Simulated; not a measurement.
# CdCrF6, r2SCAN: a self-consistent calculation at fixed positions

Program: an electronic-structure code (development build), plane waves with its own PAW datasets. The cell is strained, with displaced atoms. It was generated, and needn't be a real material.

## Input

Lengths are in Å, energies in eV and positions fractional. Keys for the starting density, mixing and convergence are left out.

```yaml
crystal:
  lattice:
    - [2.666746, 4.554716, -0.047106]
    - [-2.533265, 4.477651, -0.009416]
    - [-0.078896, -3.040576, 4.713494]
  atoms:
    - { symbol: Cd, position: [0.497595, 0.493784, 0.488584] }
    - { symbol: Cr, position: [0.006069, 0.993702, 0.004098] }
    - { symbol: F, position: [0.203671, 0.624568, 0.756086] }
    - { symbol: F, position: [0.918816, 0.221565, 0.773667] }
    - { symbol: F, position: [0.640483, 0.925598, 0.775319] }
    - { symbol: F, position: [0.787363, 0.362365, 0.2231] }
    - { symbol: F, position: [0.077531, 0.777807, 0.224012] }
    - { symbol: F, position: [0.36816, 0.084308, 0.227492] }
kpoints:
  mp_grid: { grid: [4, 4, 4], shift: [0.5, 0.0, 0.5] }
magnetization:
  spin_polarized: false
scf:
  occupations: { method: cold, width: 0.0847 }
  lower_state_search: "off"
hamiltonian:
  pseudopotentials: { kind: paw }
  xc: r2scan
basis:
  ecutwfc: 500
```

## Result

- Free energy: -16511.3783 eV per cell, -2063.9223 eV per atom (its zero depends on the PAW datasets)
- Energy extrapolated to zero smearing: -16511.3632 eV per cell
- Valence electrons: 76
- k-points at the start of the run: 32
- Spin: not polarised

Electrons near each atom are the smooth valence density's integral over a sphere (radii in Å: Cd 1.40, Cr 1.40, F 0.96). The spheres may overlap, only waves up to 11 Å⁻¹ are summed, and the values aren't ionic charges.

| Atom | Electrons |
|---|---|
| Cd 1 | 18.52 |
| Cr 2 | 14.76 |
| F 3 | 6.70 |
| F 4 | 6.72 |
| F 5 | 6.72 |
| F 6 | 6.72 |
| F 7 | 6.74 |
| F 8 | 6.73 |

Long-wave Fourier components of the smooth valence density, as its integral over the cell times exp(-iG·r), in electrons:

| h k l | d, Å | Re | Im |
|---|---|---|---|
| 0 0 1 | 4.694 | 0.04 | -1.34 |
| 1 0 0 | 4.317 | 0.93 | -0.20 |
| 1 1 -1 | 4.314 | 0.27 | 0.42 |
| 0 1 0 | 4.249 | -0.42 | -0.90 |
| 1 0 -1 | 3.863 | 29.5 | -0.70 |
| 1 1 0 | 3.779 | 28.0 | 2.04 |
| 0 1 -1 | 3.750 | 29.1 | -0.12 |
| 1 1 -2 | 2.793 | 19.5 | -0.87 |
| 0 1 1 | 2.769 | 19.8 | 0.87 |
| 1 0 1 | 2.762 | 19.2 | 1.78 |
| 2 1 -1 | 2.639 | 7.45 | 0.46 |
| 1 -1 0 | 2.599 | 6.18 | -0.85 |
| 1 2 -1 | 2.572 | 6.11 | 0.84 |
| 1 0 -2 | 2.417 | -6.34 | 1.98 |

This state isn't known to be the ground state.
